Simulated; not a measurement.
# Cd, PBE: a self-consistent calculation at fixed positions

Program: an electronic-structure code (development build), plane waves with its own PAW datasets. The cell is a known structure type with other elements put in, at an estimated volume. It was generated, and needn't be a real material.

## Input

Lengths are in Å, energies in eV and positions fractional. Keys for the starting density, mixing and convergence are left out.

```yaml
crystal:
  lattice:
    - [0.0, 2.653433, 2.653433]
    - [2.653433, 0.0, 2.653433]
    - [2.653433, 2.653433, 0.0]
  atoms:
    - { symbol: Cd, position: [0.0, 0.0, 0.0] }
kpoints:
  mp_grid: { grid: [6, 6, 6], shift: [0.0, 0.0, 0.0] }
magnetization:
  spin_polarized: false
scf:
  occupations: { method: fermi_dirac }
  lower_state_search: "off"
hamiltonian:
  pseudopotentials: { kind: paw }
  xc: pbe
basis:
  ecutwfc: 420
```

## Result

- Free energy: -8254.1082 eV per cell, -8254.1082 eV per atom (its zero depends on the PAW datasets)
- Energy extrapolated to zero smearing: -8254.1022 eV per cell
- Valence electrons: 20
- k-points at the start of the run: 16
- Spin: not polarised

Electrons near each atom are the smooth valence density's integral over a sphere (radii in Å: Cd 1.40). The spheres may overlap, only waves up to 11 Å⁻¹ are summed, and the values aren't ionic charges.

| Atom | Electrons |
|---|---|
| Cd 1 | 18.55 |

Long-wave Fourier components of the smooth valence density, as its integral over the cell times exp(-iG·r), in electrons:

| h k l | d, Å | Re | Im |
|---|---|---|---|
| 0 0 1 | 3.064 | 13.6 | 0.00 |
| 0 1 0 | 3.064 | 13.6 | 0.00 |
| 1 0 0 | 3.064 | 13.6 | 0.00 |
| 1 1 1 | 3.064 | 13.6 | 0.00 |
| 0 1 1 | 2.653 | 12.3 | 0.00 |
| 1 0 1 | 2.653 | 12.3 | 0.00 |
| 1 1 0 | 2.653 | 12.3 | 0.00 |
| 0 1 -1 | 1.876 | 8.55 | 0.00 |
| 1 0 -1 | 1.876 | 8.55 | 0.00 |
| 1 1 2 | 1.876 | 8.55 | 0.00 |
| 1 2 1 | 1.876 | 8.55 | 0.00 |
| 1 -1 0 | 1.876 | 8.55 | 0.00 |
| 2 1 1 | 1.876 | 8.55 | 0.00 |
| 0 1 2 | 1.600 | 6.64 | 0.00 |

This state isn't known to be the ground state.
